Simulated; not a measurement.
# P8Cd4, r2SCAN: a self-consistent calculation at fixed positions

Program: an electronic-structure code (development build), plane waves with its own PAW datasets. The cell is strained, with displaced atoms. It was generated, and needn't be a real material.

## Input

Lengths are in Å, energies in eV and positions fractional. Keys for the starting density, mixing and convergence are left out.

```yaml
crystal:
  lattice:
    - [9.966167, -0.021785, 0.010257]
    - [-0.0119, 5.377364, 0.011863]
    - [0.005358, 0.011343, 5.205629]
  atoms:
    - { symbol: P, position: [0.987388, 0.259182, 0.9635] }
    - { symbol: P, position: [0.022673, 0.751254, 0.415859] }
    - { symbol: P, position: [0.511845, 0.774915, 0.458703] }
    - { symbol: P, position: [0.469035, 0.229921, 0.939517] }
    - { symbol: P, position: [0.122919, 0.423809, 0.600586] }
    - { symbol: P, position: [0.870661, 0.569169, 0.114976] }
    - { symbol: P, position: [0.398755, 0.976967, 0.108233] }
    - { symbol: P, position: [0.631294, 0.013689, 0.595024] }
    - { symbol: Cd, position: [0.162914, 0.097593, 0.255787] }
    - { symbol: Cd, position: [0.850904, 0.911699, 0.7593] }
    - { symbol: Cd, position: [0.353729, 0.567305, 0.791215] }
    - { symbol: Cd, position: [0.608749, 0.399347, 0.267503] }
kpoints:
  mp_grid: { grid: [2, 4, 4], shift: [0.5, 0.5, 0.5] }
magnetization:
  spin_polarized: false
scf:
  occupations: { method: fermi_dirac }
  lower_state_search: "off"
hamiltonian:
  pseudopotentials: { kind: paw }
  xc: r2scan
basis:
  ecutwfc: 500
```

## Result

- Free energy: -39143.9042 eV per cell, -3261.9920 eV per atom (its zero depends on the PAW datasets)
- Energy extrapolated to zero smearing: -39143.9026 eV per cell
- Valence electrons: 120
- k-points at the start of the run: 16
- Spin: not polarised

Electrons near each atom are the smooth valence density's integral over a sphere (radii in Å: P 1.39, Cd 1.40). The spheres may overlap, only waves up to 11 Å⁻¹ are summed, and the values aren't ionic charges.

| Atom | Electrons |
|---|---|
| P 1 | 4.62 |
| P 2 | 4.59 |
| P 3 | 5.07 |
| P 4 | 5.41 |
| P 5 | 4.52 |
| P 6 | 4.54 |
| P 7 | 5.22 |
| P 8 | 4.96 |
| Cd 9 | 18.92 |
| Cd 10 | 18.87 |
| Cd 11 | 18.90 |
| Cd 12 | 18.86 |

Long-wave Fourier components of the smooth valence density, as the integral over the cell of the density times exp(-iG·r), in electrons:

| h k l | d, Å | Re | Im |
|---|---|---|---|
| 1 0 0 | 9.966 | -5.44 | -4.10 |
| 0 1 0 | 5.377 | 0.73 | -3.92 |
| 0 0 1 | 5.206 | 2.79 | -1.53 |
| 2 0 0 | 4.983 | 0.04 | 1.09 |
| 1 -1 0 | 4.741 | 30.4 | 0.31 |
| 1 1 0 | 4.724 | 19.7 | 7.00 |
| 1 0 1 | 4.618 | -4.80 | 0.00 |
| 1 0 -1 | 4.610 | 3.22 | -6.63 |
| 0 1 1 | 3.748 | -28.8 | -4.69 |
| 0 1 -1 | 3.732 | 24.4 | -3.20 |
| 2 -1 0 | 3.663 | 23.2 | 1.55 |
| 2 1 0 | 3.647 | -37.4 | -1.92 |
| 2 0 1 | 3.603 | -51.9 | 11.3 |
| 2 0 -1 | 3.596 | 50.5 | 21.7 |

This state isn't known to be the ground state.
